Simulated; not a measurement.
# BaCl2, LDA: a self-consistent calculation at fixed positions

Program: an electronic-structure code (development build), plane waves with its own PAW datasets. The cell matches entry 9009003 of the Crystallography Open Database, at 0.991 times its volume per atom.

## Input

Lengths are in Å, energies in eV and positions fractional. Keys for the starting density, mixing and convergence are left out.

```yaml
crystal:
  lattice:
    - [0.0, 3.658769, 3.658769]
    - [3.658769, 0.0, 3.658769]
    - [3.658769, 3.658769, 0.0]
  atoms:
    - { symbol: Ba, position: [0.0, 0.0, 0.0] }
    - { symbol: Cl, position: [0.25, 0.25, 0.25] }
    - { symbol: Cl, position: [0.75, 0.75, 0.75] }
kpoints:
  mp_grid: { grid: [4, 4, 4], shift: [0.0, 0.0, 0.0] }
magnetization:
  spin_polarized: false
scf:
  occupations: { method: gaussian, width: 0.1266 }
  lower_state_search: "off"
hamiltonian:
  pseudopotentials: { kind: paw }
  xc: lda
basis:
  ecutwfc: 420
```

## Result

- Free energy: -7875.4866 eV per cell, -2625.1622 eV per atom (its zero depends on the PAW datasets)
- Energy extrapolated to zero smearing: -7875.4866 eV per cell
- Valence electrons: 24
- k-points at the start of the run: 8
- Spin: not polarised

Electrons near each atom are the smooth valence density's integral over a sphere (radii in Å: Ba 1.40, Cl 1.28). The spheres may overlap, only waves up to 11 Å⁻¹ are summed, and the values aren't ionic charges.

| Atom | Electrons |
|---|---|
| Ba 1 | 7.31 |
| Cl 2 | 6.20 |
| Cl 3 | 6.20 |

Long-wave Fourier components of the smooth valence density, as its integral over the cell times exp(-iG·r), in electrons:

| h k l | d, Å | Re | Im |
|---|---|---|---|
| 0 0 1 | 4.225 | 5.48 | 0.00 |
| 0 1 0 | 4.225 | 5.48 | 0.00 |
| 1 0 0 | 4.225 | 5.48 | 0.00 |
| 1 1 1 | 4.225 | 5.48 | 0.00 |
| 0 1 1 | 3.659 | -4.33 | 0.00 |
| 1 0 1 | 3.659 | -4.33 | 0.00 |
| 1 1 0 | 3.659 | -4.33 | 0.00 |
| 0 1 -1 | 2.587 | 8.00 | 0.00 |
| 1 0 -1 | 2.587 | 8.00 | 0.00 |
| 1 1 2 | 2.587 | 8.00 | 0.00 |
| 1 2 1 | 2.587 | 8.00 | 0.00 |
| 1 -1 0 | 2.587 | 8.00 | 0.00 |
| 2 1 1 | 2.587 | 8.00 | 0.00 |
| 0 1 2 | 2.206 | 1.53 | 0.00 |

This state isn't known to be the ground state.
